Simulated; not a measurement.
# Hg10Ru6, r2SCAN: a self-consistent calculation at fixed positions

Program: an electronic-structure code (development build), plane waves with its own PAW datasets. The cell is a known structure type with other elements put in, then strained and with its atoms displaced. It was generated, and needn't be a real material.

## Input

Lengths are in Å, energies in eV and positions fractional. Keys for the starting density, mixing and convergence are left out.

```yaml
crystal:
  lattice:
    - [0.021019, -0.06749, 6.013345]
    - [5.442334, -5.711103, 3.089819]
    - [5.411574, 5.701362, -3.050328]
  atoms:
    - { symbol: Hg, position: [0.776546, 0.492517, 0.506984] }
    - { symbol: Hg, position: [0.239671, 0.502614, 0.50005] }
    - { symbol: Ru, position: [0.660251, 0.499554, 0.81713] }
    - { symbol: Ru, position: [0.156297, 0.179209, 0.50394] }
    - { symbol: Ru, position: [0.343584, 0.500342, 0.179679] }
    - { symbol: Ru, position: [0.839031, 0.817675, 0.504353] }
    - { symbol: Ru, position: [0.247351, 0.998687, 0.999901] }
    - { symbol: Ru, position: [0.743462, 0.999367, 0.00125] }
    - { symbol: Hg, position: [0.210133, 0.86025, 0.301917] }
    - { symbol: Hg, position: [0.084824, 0.695683, 0.869898] }
    - { symbol: Hg, position: [0.781788, 0.132475, 0.69123] }
    - { symbol: Hg, position: [0.921132, 0.300337, 0.130088] }
    - { symbol: Hg, position: [0.282745, 0.305079, 0.860432] }
    - { symbol: Hg, position: [0.420229, 0.861779, 0.703921] }
    - { symbol: Hg, position: [0.718679, 0.692827, 0.137653] }
    - { symbol: Hg, position: [0.585754, 0.145247, 0.302243] }
kpoints:
  mp_grid: { grid: [4, 3, 3], shift: [0.5, 0.5, 0.5] }
magnetization:
  spin_polarized: false
scf:
  occupations: { method: fermi_dirac }
  lower_state_search: "off"
hamiltonian:
  pseudopotentials: { kind: paw }
  xc: r2scan
basis:
  ecutwfc: 500
```

## Result

- Free energy: -173606.9070 eV per cell, -10850.4317 eV per atom (its zero depends on the PAW datasets)
- Energy extrapolated to zero smearing: -173606.5436 eV per cell
- Valence electrons: 296
- k-points at the start of the run: 18
- Spin: not polarised

Electrons near each atom are the smooth valence density's integral over a sphere (radii in Å: Hg 1.40, Ru 1.40). The spheres may overlap, only waves up to 11 Å⁻¹ are summed, and the values aren't ionic charges.

| Atom | Electrons |
|---|---|
| Hg 1 | 18.59 |
| Hg 2 | 18.57 |
| Ru 3 | 14.71 |
| Ru 4 | 14.72 |
| Ru 5 | 14.71 |
| Ru 6 | 14.71 |
| Ru 7 | 14.70 |
| Ru 8 | 14.71 |
| Hg 9 | 18.51 |
| Hg 10 | 18.51 |
| Hg 11 | 18.52 |
| Hg 12 | 18.51 |
| Hg 13 | 18.52 |
| Hg 14 | 18.51 |
| Hg 15 | 18.51 |
| Hg 16 | 18.50 |

Long-wave Fourier components of the smooth valence density, as its integral over the cell times exp(-iG·r), in electrons:

| h k l | d, Å | Re | Im |
|---|---|---|---|
| 0 1 0 | 7.848 | -1.71 | -0.46 |
| 0 0 1 | 7.835 | 0.69 | 1.70 |
| 0 1 -1 | 5.671 | 9.27 | 1.34 |
| 0 1 1 | 5.427 | 9.06 | 1.78 |
| 1 1 -1 | 5.362 | 0.00 | 1.62 |
| 1 1 0 | 5.275 | -0.85 | 1.13 |
| 1 0 0 | 5.263 | 4.42 | 0.40 |
| 1 0 -1 | 5.243 | -4.19 | -0.57 |
| 0 2 0 | 3.924 | 4.74 | 0.11 |
| 0 0 2 | 3.918 | 7.16 | -3.15 |
| 1 2 -1 | 3.902 | -6.38 | 1.28 |
| 1 1 -2 | 3.886 | 3.06 | -0.83 |
| 1 2 0 | 3.828 | 6.90 | 0.06 |
| 1 0 1 | 3.824 | -0.78 | -2.22 |

This state isn't known to be the ground state.
